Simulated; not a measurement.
# RhO2H2, r2SCAN: a self-consistent calculation at fixed positions

Program: an electronic-structure code (development build), plane waves with its own PAW datasets. The cell is a known structure type with other elements put in, at an estimated volume. It was generated, and needn't be a real material.

## Input

Lengths are in Å, energies in eV and positions fractional. Keys for the starting density, mixing and convergence are left out.

```yaml
crystal:
  lattice:
    - [1.54559314, 2.67704276, 0.0]
    - [-1.54559314, 2.67704276, 0.0]
    - [0.0, 0.0, 4.68892097]
  atoms:
    - { symbol: Rh, position: [0.0, 0.0, 0.0] }
    - { symbol: O, position: [0.3333, 0.3334, 0.2216] }
    - { symbol: O, position: [0.6667, 0.6666, 0.7784] }
    - { symbol: H, position: [0.3333, 0.3334, 0.4303] }
    - { symbol: H, position: [0.6667, 0.6666, 0.5697] }
kpoints:
  mp_grid: { grid: [7, 7, 4], shift: [0.0, 0.0, 0.0] }
magnetization:
  spin_polarized: false
scf:
  occupations: { method: fermi_dirac }
  lower_state_search: "off"
hamiltonian:
  pseudopotentials: { kind: paw }
  xc: r2scan
basis:
  ecutwfc: 500
```

## Result

- Free energy: -7581.6230 eV per cell, -1516.3246 eV per atom (its zero depends on the PAW datasets)
- Energy extrapolated to zero smearing: -7581.5793 eV per cell
- Valence electrons: 31
- k-points at the start of the run: 60
- Spin: not polarised

Electrons near each atom are the smooth valence density's integral over a sphere (radii in Å: Rh 1.40, O 0.95, H 0.66). The spheres may overlap, only waves up to 11 Å⁻¹ are summed, and the values aren't ionic charges.

| Atom | Electrons |
|---|---|
| Rh 1 | 16.65 |
| O 2 | 5.92 |
| O 3 | 5.92 |
| H 4 | 1.03 |
| H 5 | 1.03 |

Long-wave Fourier components of the smooth valence density, as its integral over the cell times exp(-iG·r), in electrons:

| h k l | d, Å | Re | Im |
|---|---|---|---|
| 0 0 1 | 4.689 | 14.4 | 0.00 |
| 0 1 0 | 2.677 | 5.14 | 0.00 |
| 1 0 0 | 2.677 | 5.14 | 0.00 |
| 1 1 0 | 2.677 | 5.14 | 0.00 |
| 0 0 2 | 2.345 | 1.91 | 0.00 |
| 0 1 1 | 2.325 | 1.57 | 0.00 |
| 0 1 -1 | 2.325 | 14.5 | 0.00 |
| 1 0 1 | 2.325 | 1.56 | 0.00 |
| 1 0 -1 | 2.325 | 14.5 | 0.00 |
| 1 1 1 | 2.325 | 14.5 | 0.00 |
| 1 1 -1 | 2.325 | 1.56 | 0.00 |
| 0 1 2 | 1.764 | 6.58 | 0.00 |
| 0 1 -2 | 1.764 | 8.65 | 0.00 |
| 1 1 2 | 1.764 | 8.65 | 0.00 |

This state isn't known to be the ground state.
